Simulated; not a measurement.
# Os4As8, r2SCAN: a self-consistent calculation at fixed positions

Program: an electronic-structure code (development build), plane waves with its own PAW datasets. The cell is disordered. It was generated, and needn't be a real material.

## Input

Lengths are in Å, energies in eV and positions fractional. Keys for the starting density, mixing and convergence are left out.

```yaml
crystal:
  lattice:
    - [5.459753, 0.234957, -0.220879]
    - [0.026677, 7.153877, -0.109473]
    - [-0.397776, -0.092677, 5.743787]
  atoms:
    - { symbol: Os, position: [0.963054, 0.45238, 0.337219] }
    - { symbol: Os, position: [0.149781, 0.093749, 0.802395] }
    - { symbol: Os, position: [0.603269, 0.877156, 0.000431] }
    - { symbol: Os, position: [0.691338, 0.89023, 0.513356] }
    - { symbol: As, position: [0.322155, 0.439192, 0.970033] }
    - { symbol: As, position: [0.873865, 0.563898, 0.882445] }
    - { symbol: As, position: [0.498767, 0.19441, 0.267979] }
    - { symbol: As, position: [0.221451, 0.719858, 0.702639] }
    - { symbol: As, position: [0.678431, 0.224876, 0.846065] }
    - { symbol: As, position: [0.022743, 0.014219, 0.23555] }
    - { symbol: As, position: [0.297725, 0.712417, 0.269547] }
    - { symbol: As, position: [0.538805, 0.480483, 0.550572] }
kpoints:
  mp_grid: { grid: [4, 3, 3], shift: [0.0, 0.0, 0.0] }
magnetization:
  spin_polarized: false
scf:
  occupations: { method: fermi_dirac, width: 0.0735 }
  lower_state_search: "off"
hamiltonian:
  pseudopotentials: { kind: paw }
  xc: r2scan
basis:
  ecutwfc: 500
```

## Result

- Free energy: -84492.3233 eV per cell, -7041.0269 eV per atom (its zero depends on the PAW datasets)
- Energy extrapolated to zero smearing: -84492.2171 eV per cell
- Valence electrons: 184
- k-points at the start of the run: 19
- Spin: not polarised

Electrons near each atom are the smooth valence density's integral over a sphere (radii in Å: Os 1.40, As 1.40). The spheres may overlap, only waves up to 11 Å⁻¹ are summed, and the values aren't ionic charges.

| Atom | Electrons |
|---|---|
| Os 1 | 14.45 |
| Os 2 | 14.46 |
| Os 3 | 14.63 |
| Os 4 | 14.49 |
| As 5 | 14.21 |
| As 6 | 14.13 |
| As 7 | 13.99 |
| As 8 | 14.14 |
| As 9 | 14.09 |
| As 10 | 13.93 |
| As 11 | 14.22 |
| As 12 | 14.21 |

Long-wave Fourier components of the smooth valence density, as the integral over the cell of the density times exp(-iG·r), in electrons:

| h k l | d, Å | Re | Im |
|---|---|---|---|
| 0 1 0 | 7.144 | -4.71 | 4.65 |
| 0 0 1 | 5.721 | 9.24 | 1.94 |
| 1 0 0 | 5.431 | -11.0 | -1.94 |
| 0 1 -1 | 4.525 | 4.95 | -2.59 |
| 1 1 0 | 4.418 | 10.1 | 11.3 |
| 0 1 1 | 4.409 | 2.15 | -16.8 |
| 1 -1 0 | 4.234 | -8.81 | 3.16 |
| 1 0 -1 | 4.172 | 7.29 | -3.34 |
| 1 0 1 | 3.741 | -2.31 | -5.20 |
| 1 1 -1 | 3.689 | -15.9 | -0.89 |
| 0 2 0 | 3.572 | 13.4 | -2.05 |
| 1 -1 -1 | 3.522 | -8.16 | -2.52 |
| 1 1 1 | 3.332 | -7.20 | 6.33 |
| 1 -1 1 | 3.297 | 5.67 | 3.94 |

This state isn't known to be the ground state.
